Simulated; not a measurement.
# Co2CrGa, PBE: a self-consistent calculation at fixed positions

Program: an electronic-structure code (development build), plane waves with its own PAW datasets. The cell matches entry 1524165 of the Crystallography Open Database, at 1.024 times its volume per atom.

## Input

Lengths are in Å, energies in eV and positions fractional. Keys for the starting density, mixing and convergence are left out.

```yaml
crystal:
  lattice:
    - [0.0, 2.925944, 2.925944]
    - [2.925944, 0.0, 2.925944]
    - [2.925944, 2.925944, 0.0]
  atoms:
    - { symbol: Co, position: [0.25, 0.25, 0.25] }
    - { symbol: Co, position: [0.75, 0.75, 0.75] }
    - { symbol: Cr, position: [0.0, 0.0, 0.0] }
    - { symbol: Ga, position: [0.5, 0.5, 0.5] }
kpoints:
  mp_grid: { grid: [5, 5, 5], shift: [0.0, 0.0, 0.0] }
magnetization:
  spin_polarized: false
scf:
  occupations: { method: fermi_dirac, width: 0.0212 }
  lower_state_search: "off"
hamiltonian:
  pseudopotentials: { kind: paw }
  xc: pbe
basis:
  ecutwfc: 420
```

## Result

- Free energy: -17412.7180 eV per cell, -4353.1795 eV per atom (its zero depends on the PAW datasets)
- Energy extrapolated to zero smearing: -17412.7061 eV per cell
- Valence electrons: 61
- k-points at the start of the run: 10
- Spin: not polarised

Electrons near each atom are the smooth valence density's integral over a sphere (radii in Å: Co 1.39, Cr 1.40, Ga 1.40). The spheres may overlap, only waves up to 11 Å⁻¹ are summed, and the values aren't ionic charges.

| Atom | Electrons |
|---|---|
| Co 1 | 16.98 |
| Co 2 | 16.98 |
| Cr 3 | 13.65 |
| Ga 4 | 12.54 |

Long-wave Fourier components of the smooth valence density, as its integral over the cell times exp(-iG·r), in electrons:

| h k l | d, Å | Re | Im |
|---|---|---|---|
| 0 1 0 | 3.379 | 0.42 | 0.00 |
| 1 0 0 | 3.379 | 0.42 | 0.00 |
| 0 0 1 | 3.379 | 0.42 | 0.00 |
| 1 1 1 | 3.379 | 0.42 | 0.00 |
| 0 1 1 | 2.926 | -6.76 | 0.00 |
| 1 0 1 | 2.926 | -6.76 | 0.00 |
| 1 1 0 | 2.926 | -6.76 | 0.00 |
| 0 1 -1 | 2.069 | 33.5 | 0.00 |
| 1 0 -1 | 2.069 | 33.5 | 0.00 |
| 1 1 2 | 2.069 | 33.5 | 0.00 |
| 1 2 1 | 2.069 | 33.5 | 0.00 |
| 1 -1 0 | 2.069 | 33.5 | 0.00 |
| 2 1 1 | 2.069 | 33.5 | 0.00 |
| 0 1 2 | 1.764 | -0.62 | 0.00 |

This state isn't known to be the ground state.
